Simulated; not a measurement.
# I2O2La2Ni, PBE +U: a self-consistent calculation at fixed positions

Program: an electronic-structure code (development build), plane waves with its own PAW datasets. The cell is a crystal's, with a point defect. It was generated, and needn't be a real material.

## Input

Lengths are in Å, energies in eV and positions fractional. Keys for the starting density, mixing and convergence are left out.

```yaml
crystal:
  lattice:
    - [4.445513, 0.036852, 0.026709]
    - [0.036852, 4.561436, -0.046646]
    - [0.044623, -0.077933, 7.549127]
  atoms:
    - { symbol: I, position: [0.936717, 0.461299, 0.6244] }
    - { symbol: I, position: [0.429962, 0.011891, 0.348285] }
    - { symbol: O, position: [0.004431, 0.013496, 0.999103] }
    - { symbol: O, position: [0.49887, 0.50589, 0.028189] }
    - { symbol: La, position: [0.042038, 0.543622, 0.196404] }
    - { symbol: La, position: [0.506215, 0.966973, 0.835919] }
    - { symbol: Ni, position: [0.502708, 0.461322, 0.499357] }
kpoints:
  mp_grid: { grid: [4, 4, 3], shift: [0.0, 0.5, 0.0] }
magnetization:
  spin_polarized: true
scf:
  occupations: { method: fermi_dirac }
hamiltonian:
  pseudopotentials: { kind: paw }
  xc: pbe
  hubbard:
    projectors: all-electron-ortho-atomic
    sites: [{ species: Ni, l: d, u_eff: 6.82 }]
basis:
  ecutwfc: 420
```

## Result

- Free energy: -34505.2309 eV per cell, -4929.3187 eV per atom (its zero depends on the PAW datasets)
- Energy extrapolated to zero smearing: -34505.2308 eV per cell
- Valence electrons: 86
- k-points at the start of the run: 24
- Spin: collinear, with every site's spin moment under 0.01 μB

Electrons near each atom are the smooth valence density's integral over a sphere (radii in Å: I 1.40, O 0.95, La 1.40, Ni 1.38). The spheres may overlap, only waves up to 11 Å⁻¹ are summed, and the values aren't ionic charges.

| Atom | Electrons |
|---|---|
| I 1 | 15.41 |
| I 2 | 15.29 |
| O 3 | 5.55 |
| O 4 | 5.56 |
| La 5 | 8.18 |
| La 6 | 8.07 |
| Ni 7 | 18.29 |

Eigenvalues of the Hubbard occupation matrices (spin up; spin down):

- Ni 7 3d: 0.91 0.93 0.94 0.95 0.96; 0.91 0.93 0.94 0.95 0.96

Long-wave Fourier components of the smooth valence density, as its integral over the cell times exp(-iG·r), in electrons:

| h k l | d, Å | Re | Im |
|---|---|---|---|
| 0 0 1 | 7.548 | -17.8 | -3.59 |
| 0 1 0 | 4.560 | -15.1 | -5.05 |
| 1 0 0 | 4.445 | -15.8 | -1.88 |
| 0 1 -1 | 3.939 | 15.5 | 14.5 |
| 0 1 1 | 3.868 | 19.1 | -0.13 |
| 1 0 1 | 3.851 | 3.44 | 6.68 |
| 1 0 -1 | 3.810 | 21.7 | -9.02 |
| 0 0 2 | 3.774 | 14.3 | -0.84 |
| 1 1 0 | 3.210 | -3.41 | -6.18 |
| 1 -1 0 | 3.157 | -5.14 | -9.00 |
| 1 1 -1 | 2.960 | -0.14 | 1.94 |
| 1 1 1 | 2.947 | 7.32 | 3.94 |
| 0 1 -2 | 2.937 | -13.5 | -30.7 |
| 1 -1 1 | 2.937 | 0.78 | 8.19 |

This state isn't known to be the ground state.
